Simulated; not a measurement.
# Lu3K3S6, LDA: a self-consistent calculation at fixed positions

Program: an electronic-structure code (development build), plane waves with its own PAW datasets. The cell is a slab in vacuum. It was generated, and needn't be a real material.

## Input

Lengths are in Å, energies in eV and positions fractional. Keys for the starting density, mixing and convergence are left out.

```yaml
crystal:
  lattice:
    - [7.498542, 0.0, 0.0]
    - [1.0214, -3.702655, 0.0]
    - [0.0, 0.0, 20.148832]
  atoms:
    - { symbol: Lu, position: [0.468751, 0.454568, 0.028328] }
    - { symbol: Lu, position: [0.453389, 0.004202, 0.201568] }
    - { symbol: Lu, position: [0.370518, 0.539996, 0.354241] }
    - { symbol: K, position: [0.90559, 0.696345, 0.097002] }
    - { symbol: K, position: [0.894646, 0.301482, 0.271354] }
    - { symbol: K, position: [0.856158, 0.749426, 0.432372] }
    - { symbol: S, position: [0.62754, 0.357997, 0.134014] }
    - { symbol: S, position: [0.570599, 0.868812, 0.307985] }
    - { symbol: S, position: [0.496785, 0.495404, 0.472432] }
    - { symbol: S, position: [0.283272, 0.074188, 0.054913] }
    - { symbol: S, position: [0.228701, 0.585445, 0.231981] }
    - { symbol: S, position: [0.151612, 0.112298, 0.392134] }
kpoints:
  mp_grid: { grid: [3, 5, 1], shift: [0.0, 0.0, 0.0] }
magnetization:
  spin_polarized: false
scf:
  occupations: { method: fermi_dirac }
  lower_state_search: "off"
hamiltonian:
  pseudopotentials: { kind: paw }
  xc: lda
basis:
  ecutwfc: 420
```

## Result

- Free energy: -53200.1338 eV per cell, -4433.3445 eV per atom (its zero depends on the PAW datasets)
- Energy extrapolated to zero smearing: -53200.0364 eV per cell
- Valence electrons: 138
- k-points at the start of the run: 8
- Spin: not polarised

Electrons near each atom are the smooth valence density's integral over a sphere (radii in Å: Lu 1.40, K 1.40, S 1.32). The spheres may overlap, only waves up to 11 Å⁻¹ are summed, and the values aren't ionic charges.

| Atom | Electrons |
|---|---|
| Lu 1 | 23.15 |
| Lu 2 | 23.19 |
| Lu 3 | 23.16 |
| K 4 | 7.87 |
| K 5 | 7.88 |
| K 6 | 7.86 |
| S 7 | 5.53 |
| S 8 | 5.62 |
| S 9 | 5.07 |
| S 10 | 5.48 |
| S 11 | 5.43 |
| S 12 | 5.35 |

Long-wave Fourier components of the smooth valence density, as its integral over the cell times exp(-iG·r), in electrons:

| h k l | d, Å | Re | Im |
|---|---|---|---|
| 0 0 1 | 20.149 | 12.1 | -87.5 |
| 0 0 2 | 10.074 | -2.51 | 2.49 |
| 1 0 0 | 7.229 | -53.9 | -21.4 |
| 1 0 1 | 6.804 | -32.9 | 32.2 |
| 1 0 -1 | 6.804 | -2.37 | -30.3 |
| 0 0 3 | 6.716 | 20.4 | -21.6 |
| 1 0 2 | 5.873 | 9.22 | 10.8 |
| 1 0 -2 | 5.873 | -11.9 | -2.11 |
| 0 0 4 | 5.037 | 5.10 | -6.97 |
| 1 0 3 | 4.920 | -13.5 | -16.7 |
| 1 0 -3 | 4.920 | -11.1 | -17.4 |
| 1 0 4 | 4.133 | -17.1 | 5.82 |
| 1 0 -4 | 4.133 | -7.62 | 1.35 |
| 0 0 5 | 4.030 | 25.2 | -12.5 |

This state isn't known to be the ground state.
